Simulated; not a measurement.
# Lu4Si4Mn4, PBE: a self-consistent calculation at fixed positions

Program: an electronic-structure code (development build), plane waves with its own PAW datasets. The cell is disordered. It was generated, and needn't be a real material.

## Input

Lengths are in Å, energies in eV and positions fractional. Keys for the starting density, mixing and convergence are left out.

```yaml
crystal:
  lattice:
    - [7.211771, -0.735951, -0.296932]
    - [-0.760791, 7.122071, -0.4694]
    - [-0.505999, -0.38374, 4.487753]
  atoms:
    - { symbol: Lu, position: [0.874425, 0.054924, 0.416931] }
    - { symbol: Lu, position: [0.776131, 0.749789, 0.83112] }
    - { symbol: Lu, position: [0.206489, 0.198338, 0.056869] }
    - { symbol: Lu, position: [0.596745, 0.146535, 0.878757] }
    - { symbol: Si, position: [0.908461, 0.395519, 0.176358] }
    - { symbol: Si, position: [0.288028, 0.609682, 0.02905] }
    - { symbol: Si, position: [0.410259, 0.778957, 0.697123] }
    - { symbol: Si, position: [0.580527, 0.682681, 0.274807] }
    - { symbol: Mn, position: [0.405416, 0.932908, 0.267028] }
    - { symbol: Mn, position: [0.147396, 0.407749, 0.586511] }
    - { symbol: Mn, position: [0.625438, 0.39059, 0.441876] }
    - { symbol: Mn, position: [0.069322, 0.72962, 0.302443] }
kpoints:
  mp_grid: { grid: [3, 3, 4], shift: [0.5, 0.5, 0.5] }
magnetization:
  spin_polarized: false
scf:
  occupations: { method: fermi_dirac }
  lower_state_search: "off"
hamiltonian:
  pseudopotentials: { kind: paw }
  xc: pbe
basis:
  ecutwfc: 420
```

## Result

- Free energy: -77062.1101 eV per cell, -6421.8425 eV per atom (its zero depends on the PAW datasets)
- Energy extrapolated to zero smearing: -77061.8143 eV per cell
- Valence electrons: 176
- k-points at the start of the run: 18
- Spin: not polarised

Electrons near each atom are the smooth valence density's integral over a sphere (radii in Å: Lu 1.40, Si 1.40, Mn 1.40). The spheres may overlap, only waves up to 11 Å⁻¹ are summed, and the values aren't ionic charges.

| Atom | Electrons |
|---|---|
| Lu 1 | 23.05 |
| Lu 2 | 23.14 |
| Lu 3 | 22.98 |
| Lu 4 | 23.15 |
| Si 5 | 3.54 |
| Si 6 | 4.00 |
| Si 7 | 3.69 |
| Si 8 | 3.84 |
| Mn 9 | 14.78 |
| Mn 10 | 14.62 |
| Mn 11 | 14.41 |
| Mn 12 | 14.48 |

Long-wave Fourier components of the smooth valence density, as the integral over the cell of the density times exp(-iG·r), in electrons:

| h k l | d, Å | Re | Im |
|---|---|---|---|
| 1 0 0 | 6.993 | 3.35 | 13.5 |
| 0 1 0 | 6.924 | 25.6 | -15.7 |
| 1 -1 0 | 5.597 | 8.36 | 1.38 |
| 1 1 0 | 4.441 | -20.0 | 20.2 |
| 0 0 1 | 4.420 | 0.69 | -10.3 |
| 1 0 -1 | 4.074 | 8.54 | 1.25 |
| 0 1 -1 | 4.054 | 13.3 | 6.62 |
| 1 1 -1 | 3.551 | -21.3 | 20.3 |
| 2 0 0 | 3.496 | -18.1 | -20.8 |
| 1 -1 -1 | 3.473 | 14.3 | -24.8 |
| 1 0 1 | 3.470 | -40.2 | -21.2 |
| 0 1 1 | 3.466 | 12.2 | -16.4 |
| 1 -1 1 | 3.465 | 2.17 | -7.30 |
| 0 2 0 | 3.462 | -22.6 | -14.5 |

This state isn't known to be the ground state. Spin polarisation was switched off, and a magnetic state may lie much lower.
